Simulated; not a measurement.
# CsCoF4, r2SCAN: a self-consistent calculation at fixed positions

Program: an electronic-structure code (development build), plane waves with its own PAW datasets. The cell is a known structure type with other elements put in, at an estimated volume. It was generated, and needn't be a real material.

## Input

Lengths are in Å, energies in eV and positions fractional. Keys for the starting density, mixing and convergence are left out.

```yaml
crystal:
  lattice:
    - [3.67505975, 0.0, 0.0]
    - [0.0, 3.67505975, 0.0]
    - [0.0, 0.0, 6.33447074]
  atoms:
    - { symbol: Cs, position: [0.5, 0.5, 0.5] }
    - { symbol: Co, position: [0.0, 0.0, 0.0] }
    - { symbol: F, position: [0.5, 0.0, 0.0] }
    - { symbol: F, position: [0.0, 0.5, 0.0] }
    - { symbol: F, position: [0.0, 0.0, 0.277] }
    - { symbol: F, position: [0.0, 0.0, 0.723] }
kpoints:
  mp_grid: { grid: [5, 5, 3], shift: [0.0, 0.0, 0.5] }
magnetization:
  spin_polarized: false
scf:
  occupations: { method: gaussian, width: 0.0302 }
  lower_state_search: "off"
hamiltonian:
  pseudopotentials: { kind: paw }
  xc: r2scan
basis:
  ecutwfc: 500
```

## Result

- Free energy: -14059.3464 eV per cell, -2343.2244 eV per atom (its zero depends on the PAW datasets)
- Energy extrapolated to zero smearing: -14059.3464 eV per cell
- Valence electrons: 54
- k-points at the start of the run: 12
- Spin: not polarised

Electrons near each atom are the smooth valence density's integral over a sphere (radii in Å: Cs 1.40, Co 1.39, F 0.96). The spheres may overlap, only waves up to 11 Å⁻¹ are summed, and the values aren't ionic charges.

| Atom | Electrons |
|---|---|
| Cs 1 | 6.72 |
| Co 2 | 18.54 |
| F 3 | 6.80 |
| F 4 | 6.80 |
| F 5 | 6.78 |
| F 6 | 6.78 |

Long-wave Fourier components of the smooth valence density, as its integral over the cell times exp(-iG·r), in electrons:

| h k l | d, Å | Re | Im |
|---|---|---|---|
| 0 0 1 | 6.335 | 19.7 | 0.00 |
| 0 1 0 | 3.675 | 21.2 | 0.00 |
| 1 0 0 | 3.675 | 21.2 | 0.00 |
| 0 1 1 | 3.179 | 14.0 | 0.00 |
| 0 1 -1 | 3.179 | 14.0 | 0.00 |
| 1 0 1 | 3.179 | 14.0 | 0.00 |
| 1 0 -1 | 3.179 | 14.0 | 0.00 |
| 0 0 2 | 3.167 | 16.4 | 0.00 |
| 1 1 0 | 2.599 | 13.6 | 0.00 |
| 1 -1 0 | 2.599 | 13.6 | 0.00 |
| 1 1 1 | 2.404 | -1.81 | 0.00 |
| 1 1 -1 | 2.404 | -1.81 | 0.00 |
| 1 -1 1 | 2.404 | -1.81 | 0.00 |
| 1 -1 -1 | 2.404 | -1.81 | 0.00 |

This state isn't known to be the ground state.
